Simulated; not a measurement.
# Tl3VO4, BLYP: a self-consistent calculation at fixed positions

Program: an electronic-structure code (development build), plane waves with its own PAW datasets. The cell is a known structure type with other elements put in, then strained and with its atoms displaced. It was generated, and needn't be a real material.

## Input

Lengths are in Å, energies in eV and positions fractional. Keys for the starting density, mixing and convergence are left out.

```yaml
crystal:
  lattice:
    - [0.001911, 5.270741, -0.059761]
    - [5.351594, 0.001911, 0.049104]
    - [2.628792, 2.694695, -5.398307]
  atoms:
    - { symbol: Tl, position: [0.488561, 0.495345, 0.0132] }
    - { symbol: V, position: [0.009259, 0.024802, 0.97933] }
    - { symbol: Tl, position: [0.256591, 0.744996, 0.493767] }
    - { symbol: Tl, position: [0.716632, 0.177265, 0.556195] }
    - { symbol: O, position: [0.106932, 0.70724, 0.221847] }
    - { symbol: O, position: [0.316379, 0.333314, 0.756983] }
    - { symbol: O, position: [0.730803, 0.108982, 0.17795] }
    - { symbol: O, position: [0.887731, 0.89547, 0.79764] }
kpoints:
  mp_grid: { grid: [4, 4, 4], shift: [0.0, 0.0, 0.5] }
magnetization:
  spin_polarized: false
scf:
  occupations: { method: fermi_dirac }
  lower_state_search: "off"
hamiltonian:
  pseudopotentials: { kind: paw }
  xc: blyp
basis:
  ecutwfc: 420
```

## Result

- Free energy: -39612.5848 eV per cell, -4951.5731 eV per atom (its zero depends on the PAW datasets)
- Energy extrapolated to zero smearing: -39612.5760 eV per cell
- Valence electrons: 76
- k-points at the start of the run: 32
- Spin: not polarised

Electrons near each atom are the smooth valence density's integral over a sphere (radii in Å: Tl 1.40, V 1.40, O 0.95). The spheres may overlap, only waves up to 11 Å⁻¹ are summed, and the values aren't ionic charges.

| Atom | Electrons |
|---|---|
| Tl 1 | 11.23 |
| V 2 | 13.17 |
| Tl 3 | 11.28 |
| Tl 4 | 11.30 |
| O 5 | 5.53 |
| O 6 | 5.62 |
| O 7 | 5.66 |
| O 8 | 5.63 |

Long-wave Fourier components of the smooth valence density, as the integral over the cell of the density times exp(-iG·r), in electrons:

| h k l | d, Å | Re | Im |
|---|---|---|---|
| 0 0 1 | 5.391 | 6.32 | 4.03 |
| 0 1 0 | 4.828 | 8.87 | -0.46 |
| 1 0 1 | 4.777 | 3.94 | 1.64 |
| 0 1 1 | 4.759 | 6.58 | -0.55 |
| 1 0 0 | 4.694 | 3.76 | -0.97 |
| 1 1 1 | 3.757 | 2.53 | -5.44 |
| 1 -1 0 | 3.753 | 3.45 | 5.20 |
| 1 -1 1 | 3.122 | 27.5 | 14.0 |
| 1 1 2 | 3.087 | 30.1 | -15.9 |
| 1 1 0 | 3.078 | 30.4 | 19.5 |
| 1 -1 -1 | 3.040 | 29.2 | -13.9 |
| 0 1 -1 | 3.009 | -4.93 | -4.31 |
| 1 0 2 | 3.000 | 1.78 | 4.08 |
| 0 1 2 | 2.959 | -4.70 | 0.67 |

This state isn't known to be the ground state.
